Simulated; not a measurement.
# Ca2Bi4, a composed functional: a self-consistent calculation at fixed positions

Program: an electronic-structure code (development build), plane waves with its own PAW datasets. The cell is strained, with displaced atoms. It was generated, and needn't be a real material.

## Input

Lengths are in Å, energies in eV and positions fractional. Keys for the starting density, mixing and convergence are left out.

```yaml
crystal:
  lattice:
    - [4.746429, 0.005049, -0.00153]
    - [2.364041, -8.640772, -0.045335]
    - [0.001502, -0.024089, -4.667466]
  atoms:
    - { symbol: Ca, position: [0.148499, 0.781892, 0.733667] }
    - { symbol: Ca, position: [0.884609, 0.160701, 0.316282] }
    - { symbol: Bi, position: [0.50347, 0.115483, 0.73119] }
    - { symbol: Bi, position: [0.411248, 0.893284, 0.264472] }
    - { symbol: Bi, position: [0.728903, 0.519378, 0.807668] }
    - { symbol: Bi, position: [0.312869, 0.455764, 0.274015] }
kpoints:
  mp_grid: { grid: [3, 1, 3], shift: [0, 0, 0] }
magnetization:
  spin_polarized: false
scf:
  occupations: { method: methfessel_paxton, width: 0.1314 }
hamiltonian:
  pseudopotentials: { kind: paw }
  xc:
    exchange: pbe
    correlation: pbe
    exx: { coeff: 0.493, omega: 0.126 }
basis:
  ecutwfc: 420
```

## Result

The hybrid ran on the mesh above. Its free energy and density were then corrected to a 4×2×4 mesh, by adding the change that a PBE run showed between the two meshes.

- Free energy: -53254.7918 eV per cell, -8875.7986 eV per atom (its zero depends on the PAW datasets)
- Valence electrons: 80
- k-points at the start of the run: 5
- Spin: not polarised

Electrons near each atom are the smooth valence density's integral over a sphere (radii in Å: Ca 1.40, Bi 1.40). The spheres may overlap, only waves up to 11 Å⁻¹ are summed, and the values aren't ionic charges.

| Atom | Electrons |
|---|---|
| Ca 1 | 8.40 |
| Ca 2 | 8.45 |
| Bi 3 | 12.89 |
| Bi 4 | 13.00 |
| Bi 5 | 12.82 |
| Bi 6 | 12.79 |

Long-wave Fourier components of the smooth valence density, as its integral over the cell times exp(-iG·r), in electrons:

| h k l | d, Å | Re | Im |
|---|---|---|---|
| 0 1 0 | 8.643 | 0.81 | -1.46 |
| 0 0 1 | 4.667 | -3.87 | -0.07 |
| 1 0 0 | 4.580 | -16.4 | -5.90 |
| 1 1 0 | 4.574 | 3.22 | -2.08 |
| 0 2 0 | 4.322 | 13.6 | -0.76 |
| 0 1 1 | 4.125 | -8.13 | 0.54 |
| 0 1 -1 | 4.089 | -2.83 | 4.99 |
| 1 -1 0 | 3.667 | -13.6 | -5.24 |
| 1 2 0 | 3.660 | 5.08 | 0.55 |
| 1 1 1 | 3.272 | -3.35 | -8.09 |
| 1 0 -1 | 3.272 | 11.9 | 3.06 |
| 1 0 1 | 3.265 | -12.6 | 3.90 |
| 1 1 -1 | 3.261 | -0.76 | 0.21 |
| 0 2 1 | 3.187 | 18.9 | -2.59 |

This state isn't known to be the ground state.
